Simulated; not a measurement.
# Pd5H15Eu5, a composed functional: a self-consistent calculation at fixed positions

Program: an electronic-structure code (development build), plane waves with its own PAW datasets. The cell is a slab in vacuum. It was generated, and needn't be a real material.

## Input

Lengths are in Å, energies in eV and positions fractional. Keys for the starting density, mixing and convergence are left out.

```yaml
crystal:
  lattice:
    - [3.821418, 0.0, 0.0]
    - [0.044244, -3.811554, 0.0]
    - [0.0, 0.0, 34.31794967]
  atoms:
    - { symbol: Pd, position: [0.000237, 0.02781, 0.30370865] }
    - { symbol: Pd, position: [0.995072, 0.056628, 0.41555279] }
    - { symbol: Pd, position: [0.005831, 0.081664, 0.52863516] }
    - { symbol: Pd, position: [0.00254, 0.117905, 0.6396522] }
    - { symbol: Pd, position: [0.998765, 0.147646, 0.75119601] }
    - { symbol: H, position: [0.499793, 0.014306, 0.30399452] }
    - { symbol: H, position: [0.512975, 0.061502, 0.41674445] }
    - { symbol: H, position: [0.504288, 0.085791, 0.52707572] }
    - { symbol: H, position: [0.503124, 0.131264, 0.64019664] }
    - { symbol: H, position: [0.501313, 0.151252, 0.75135421] }
    - { symbol: H, position: [0.010552, 0.011235, 0.2476838] }
    - { symbol: H, position: [0.006333, 0.045639, 0.35948377] }
    - { symbol: H, position: [0.002252, 0.070966, 0.47250511] }
    - { symbol: H, position: [0.008029, 0.106458, 0.58455562] }
    - { symbol: H, position: [0.005719, 0.139546, 0.69633311] }
    - { symbol: H, position: [0.997066, 0.531272, 0.30451326] }
    - { symbol: H, position: [0.000124, 0.556955, 0.41667699] }
    - { symbol: H, position: [0.990618, 0.592359, 0.52770367] }
    - { symbol: H, position: [0.01073, 0.618798, 0.64075874] }
    - { symbol: H, position: [0.989166, 0.656809, 0.75231621] }
    - { symbol: Eu, position: [0.492915, 0.507372, 0.24965838] }
    - { symbol: Eu, position: [0.506498, 0.539085, 0.36060235] }
    - { symbol: Eu, position: [0.498872, 0.579866, 0.4700977] }
    - { symbol: Eu, position: [0.507644, 0.59721, 0.58416938] }
    - { symbol: Eu, position: [0.502268, 0.633498, 0.69652824] }
kpoints:
  mp_grid: { grid: [5, 5, 1], shift: [0.5, 0.0, 0.0] }
magnetization:
  spin_polarized: false
scf:
  occupations: { method: fermi_dirac }
  lower_state_search: "off"
hamiltonian:
  pseudopotentials: { kind: paw }
  xc: { exchange: { rpw86: 0.47, b88: 0.53 }, correlation: lyp }
efield:
  axis: 3
  dipole_correction: true
basis:
  ecutwfc: 420
```

## Result

- Free energy: -79237.4124 eV per cell, -3169.4965 eV per atom (its zero depends on the PAW datasets)
- Energy extrapolated to zero smearing: -79236.4562 eV per cell
- Valence electrons: 190
- k-points at the start of the run: 13
- Spin: not polarised

Electrons near each atom are the smooth valence density's integral over a sphere (radii in Å: Pd 1.40, H 0.66, Eu 1.40). The spheres may overlap, only waves up to 11 Å⁻¹ are summed, and the values aren't ionic charges.

| Atom | Electrons |
|---|---|
| Pd 1 | 17.50 |
| Pd 2 | 17.50 |
| Pd 3 | 17.48 |
| Pd 4 | 17.48 |
| Pd 5 | 17.26 |
| H 6 | 0.67 |
| H 7 | 0.67 |
| H 8 | 0.66 |
| H 9 | 0.67 |
| H 10 | 0.64 |
| H 11 | 0.64 |
| H 12 | 0.66 |
| H 13 | 0.66 |
| H 14 | 0.67 |
| H 15 | 0.66 |
| H 16 | 0.67 |
| H 17 | 0.67 |
| H 18 | 0.66 |
| H 19 | 0.66 |
| H 20 | 0.64 |
| Eu 21 | 14.74 |
| Eu 22 | 14.75 |
| Eu 23 | 14.75 |
| Eu 24 | 14.74 |
| Eu 25 | 14.70 |

Long-wave Fourier components of the smooth valence density, as its integral over the cell times exp(-iG·r), in electrons:

| h k l | d, Å | Re | Im |
|---|---|---|---|
| 0 0 1 | 34.318 | -106 | 0.89 |
| 0 0 2 | 17.159 | -20.2 | 0.95 |
| 0 0 3 | 11.439 | 31.6 | -1.57 |
| 0 0 4 | 8.579 | 18.1 | -1.09 |
| 0 0 5 | 6.864 | -12.8 | 0.97 |
| 0 0 6 | 5.720 | -19.0 | 3.05 |
| 0 0 7 | 4.903 | 7.31 | -1.01 |
| 0 0 8 | 4.290 | 14.4 | -9.31 |
| 1 0 0 | 3.821 | 14.6 | 0.39 |
| 0 0 9 | 3.813 | 0.00 | 14.4 |
| 0 1 0 | 3.812 | 9.88 | -11.5 |
| 1 0 1 | 3.798 | -8.38 | 11.5 |
| 1 0 -1 | 3.798 | -7.79 | -12.5 |
| 0 1 1 | 3.788 | -0.24 | 10.6 |

This state isn't known to be the ground state.
